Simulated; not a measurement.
# Ba6N4Ge4, r2SCAN: a self-consistent calculation at fixed positions

Program: an electronic-structure code (development build), plane waves with its own PAW datasets. The cell is a slab in vacuum. It was generated, and needn't be a real material.

## Input

Lengths are in Å, energies in eV and positions fractional. Keys for the starting density, mixing and convergence are left out.

```yaml
crystal:
  lattice:
    - [3.926468, 0.0, 0.0]
    - [-0.136341, -9.501285, 0.0]
    - [0.0, 0.0, 19.574803]
  atoms:
    - { symbol: Ba, position: [0.25664, 0.914361, 0.104876] }
    - { symbol: Ba, position: [0.775561, 0.582083, 0.405905] }
    - { symbol: "N", position: [0.28526, 0.738257, 0.337809] }
    - { symbol: "N", position: [0.794867, 0.743088, 0.180365] }
    - { symbol: "N", position: [0.208946, 0.146369, 0.03653] }
    - { symbol: "N", position: [0.701288, 0.798101, 0.038171] }
    - { symbol: Ge, position: [0.27718, 0.850269, 0.411947] }
    - { symbol: Ge, position: [0.790418, 0.650044, 0.102349] }
    - { symbol: Ge, position: [0.273113, 0.203405, 0.22954] }
    - { symbol: Ge, position: [0.782719, 0.293019, 0.281524] }
    - { symbol: Ba, position: [0.290684, 0.216137, 0.415966] }
    - { symbol: Ba, position: [0.730798, 0.29095, 0.101793] }
    - { symbol: Ba, position: [0.267998, 0.597887, 0.235002] }
    - { symbol: Ba, position: [0.79053, 0.90987, 0.288822] }
kpoints:
  mp_grid: { grid: [5, 2, 1], shift: [0.5, 0.0, 0.0] }
magnetization:
  spin_polarized: false
scf:
  occupations: { method: methfessel_paxton, width: 0.047 }
  lower_state_search: "off"
hamiltonian:
  pseudopotentials: { kind: paw }
  xc: r2scan
basis:
  ecutwfc: 500
```

## Result

- Free energy: -54537.4086 eV per cell, -3895.5292 eV per atom (its zero depends on the PAW datasets)
- Energy extrapolated to zero smearing: -54537.4097 eV per cell
- Valence electrons: 136
- k-points at the start of the run: 6
- Spin: not polarised

Electrons near each atom are the smooth valence density's integral over a sphere (radii in Å: Ba 1.40, N 1.02, Ge 1.40). The spheres may overlap, only waves up to 11 Å⁻¹ are summed, and the values aren't ionic charges.

| Atom | Electrons |
|---|---|
| Ba 1 | 7.51 |
| Ba 2 | 7.44 |
| N 3 | 4.95 |
| N 4 | 4.95 |
| N 5 | 4.43 |
| N 6 | 4.60 |
| Ge 7 | 13.30 |
| Ge 8 | 13.64 |
| Ge 9 | 13.09 |
| Ge 10 | 13.10 |
| Ba 11 | 7.38 |
| Ba 12 | 7.40 |
| Ba 13 | 7.54 |
| Ba 14 | 7.49 |

Long-wave Fourier components of the smooth valence density, as its integral over the cell times exp(-iG·r), in electrons:

| h k l | d, Å | Re | Im |
|---|---|---|---|
| 0 0 1 | 19.575 | 5.36 | -94.9 |
| 0 0 2 | 9.787 | -16.3 | -1.31 |
| 0 1 0 | 9.501 | 4.20 | 8.19 |
| 0 1 1 | 8.548 | -0.14 | 0.06 |
| 0 1 -1 | 8.548 | -1.90 | 0.67 |
| 0 1 2 | 6.817 | 5.81 | 19.6 |
| 0 1 -2 | 6.817 | 4.30 | 10.4 |
| 0 0 3 | 6.525 | 5.63 | -23.5 |
| 0 1 3 | 5.379 | 32.2 | -4.82 |
| 0 1 -3 | 5.379 | -21.2 | 1.61 |
| 0 0 4 | 4.894 | -5.77 | -5.31 |
| 0 2 0 | 4.751 | -41.4 | -2.60 |
| 0 2 1 | 4.617 | -5.59 | 19.3 |
| 0 2 -1 | 4.617 | -1.52 | -41.6 |

This state isn't known to be the ground state.
